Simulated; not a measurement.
# WFeBa2O6, PBE: a self-consistent calculation at fixed positions

Program: an electronic-structure code (development build), plane waves with its own PAW datasets. The cell matches entry 1531103 of the Crystallography Open Database, at 1.006 times its volume per atom.

## Input

Lengths are in Å, energies in eV and positions fractional. Keys for the starting density, mixing and convergence are left out.

```yaml
crystal:
  lattice:
    - [-2.87768, 2.87768, 4.062954]
    - [2.87768, -2.87768, 4.062954]
    - [2.87768, 2.87768, -4.062954]
  atoms:
    - { symbol: W, position: [0.0, 0.0, 0.0] }
    - { symbol: Fe, position: [0.5, 0.5, 0.0] }
    - { symbol: Ba, position: [0.75, 0.25, 0.5] }
    - { symbol: Ba, position: [0.25, 0.75, 0.5] }
    - { symbol: O, position: [0.24, 0.238, 0.478] }
    - { symbol: O, position: [0.238, 0.76, 0.998] }
    - { symbol: O, position: [0.76, 0.762, 0.522] }
    - { symbol: O, position: [0.762, 0.24, 0.002] }
    - { symbol: O, position: [0.236, 0.236, 0.0] }
    - { symbol: O, position: [0.764, 0.764, 0.0] }
kpoints:
  mp_grid: { grid: [4, 4, 5], shift: [0.5, 0.5, 0.0] }
magnetization:
  spin_polarized: false
scf:
  occupations: { method: cold, width: 0.0134 }
  lower_state_search: "off"
hamiltonian:
  pseudopotentials: { kind: paw }
  xc: pbe
basis:
  ecutwfc: 420
```

## Result

- Free energy: -30176.6982 eV per cell, -3017.6698 eV per atom (its zero depends on the PAW datasets)
- Energy extrapolated to zero smearing: -30176.6982 eV per cell
- Valence electrons: 86
- k-points at the start of the run: 40
- Spin: not polarised

Electrons near each atom are the smooth valence density's integral over a sphere (radii in Å: W 1.40, Fe 1.40, Ba 1.40, O 0.95). The spheres may overlap, only waves up to 11 Å⁻¹ are summed, and the values aren't ionic charges.

| Atom | Electrons |
|---|---|
| W 1 | 13.42 |
| Fe 2 | 15.53 |
| Ba 3 | 7.41 |
| Ba 4 | 7.41 |
| O 5 | 5.71 |
| O 6 | 5.71 |
| O 7 | 5.71 |
| O 8 | 5.71 |
| O 9 | 5.72 |
| O 10 | 5.72 |

Long-wave Fourier components of the smooth valence density, as its integral over the cell times exp(-iG·r), in electrons:

| h k l | d, Å | Re | Im |
|---|---|---|---|
| 0 1 0 | 4.697 | -0.97 | 0.00 |
| 0 1 -1 | 4.697 | -0.97 | 0.00 |
| 1 0 0 | 4.697 | -0.97 | 0.00 |
| 1 0 -1 | 4.697 | -0.97 | 0.00 |
| 0 0 1 | 4.070 | 22.1 | 0.00 |
| 1 -1 0 | 4.070 | 22.1 | 0.00 |
| 1 1 -1 | 4.063 | 22.2 | 0.00 |
| 1 -1 1 | 2.878 | 15.6 | 0.00 |
| 1 -1 -1 | 2.878 | 15.6 | 0.00 |
| 0 2 -1 | 2.875 | 15.6 | 0.00 |
| 1 1 0 | 2.875 | 15.6 | 0.00 |
| 1 1 -2 | 2.875 | 15.6 | 0.00 |
| 2 0 -1 | 2.875 | 15.6 | 0.00 |
| 0 1 1 | 2.454 | -5.06 | 0.00 |

This state isn't known to be the ground state.
